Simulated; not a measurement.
# I6Cu4Cs2, a composed functional: a self-consistent calculation at fixed positions

Program: an electronic-structure code (development build), plane waves with its own PAW datasets. The cell matches entry 1536279 of the Crystallography Open Database, at 0.977 times its volume per atom.

## Input

Lengths are in Å, energies in eV and positions fractional. Keys for the starting density, mixing and convergence are left out.

```yaml
crystal:
  lattice:
    - [5.21254166, 6.52349217, 0.0]
    - [5.21254166, -6.52349217, 0.0]
    - [0.0, 0.0, -6.02580732]
  atoms:
    - { symbol: I, position: [0.5975, 0.8369, 0.75] }
    - { symbol: I, position: [0.4025, 0.1631, 0.25] }
    - { symbol: I, position: [0.8369, 0.5975, 0.25] }
    - { symbol: I, position: [0.1631, 0.4025, 0.75] }
    - { symbol: I, position: [0.1203, 0.8797, 0.75] }
    - { symbol: I, position: [0.8797, 0.1203, 0.25] }
    - { symbol: Cu, position: [0.851, 0.851, 0.0] }
    - { symbol: Cu, position: [0.149, 0.149, 0.5] }
    - { symbol: Cu, position: [0.149, 0.149, 0.0] }
    - { symbol: Cu, position: [0.851, 0.851, 0.5] }
    - { symbol: Cs, position: [0.6723, 0.3277, 0.75] }
    - { symbol: Cs, position: [0.3277, 0.6723, 0.25] }
kpoints:
  mp_grid: { grid: [3, 3, 3], shift: [0.0, 0.0, 0.5] }
magnetization:
  spin_polarized: false
scf:
  occupations: { method: methfessel_paxton, width: 0.0162 }
  lower_state_search: "off"
hamiltonian:
  pseudopotentials: { kind: paw }
  xc: { exchange: { b88: 0.28, slater: 0.72 }, correlation: pbe }
basis:
  ecutwfc: 420
```

## Result

- Free energy: -81423.0634 eV per cell, -6785.2553 eV per atom (its zero depends on the PAW datasets)
- Energy extrapolated to zero smearing: -81423.0634 eV per cell
- Valence electrons: 196
- k-points at the start of the run: 8
- Spin: not polarised

Electrons near each atom are the smooth valence density's integral over a sphere (radii in Å: I 1.40, Cu 1.40, Cs 1.40). The spheres may overlap, only waves up to 11 Å⁻¹ are summed, and the values aren't ionic charges.

| Atom | Electrons |
|---|---|
| I 1 | 15.14 |
| I 2 | 15.14 |
| I 3 | 15.14 |
| I 4 | 15.14 |
| I 5 | 15.13 |
| I 6 | 15.13 |
| Cu 7 | 18.49 |
| Cu 8 | 18.49 |
| Cu 9 | 18.49 |
| Cu 10 | 18.49 |
| Cs 11 | 6.65 |
| Cs 12 | 6.65 |

Long-wave Fourier components of the smooth valence density, as its integral over the cell times exp(-iG·r), in electrons:

| h k l | d, Å | Re | Im |
|---|---|---|---|
| 0 1 0 | 8.144 | 49.6 | 0.00 |
| 1 0 0 | 8.144 | 49.6 | 0.00 |
| 1 -1 0 | 6.524 | 69.3 | 0.00 |
| 1 1 0 | 5.213 | -32.1 | 0.00 |
| 0 1 1 | 4.844 | -16.4 | 0.00 |
| 0 1 -1 | 4.844 | 16.4 | 0.00 |
| 1 0 1 | 4.844 | 16.4 | 0.00 |
| 1 0 -1 | 4.844 | -16.4 | 0.00 |
| 1 -1 1 | 4.426 | -17.7 | 0.00 |
| 1 -1 -1 | 4.426 | 17.7 | 0.00 |
| 0 2 0 | 4.072 | -26.2 | 0.00 |
| 2 0 0 | 4.072 | -26.2 | 0.00 |
| 1 -2 0 | 4.014 | 38.1 | 0.00 |
| 2 -1 0 | 4.014 | 38.1 | 0.00 |

This state isn't known to be the ground state.
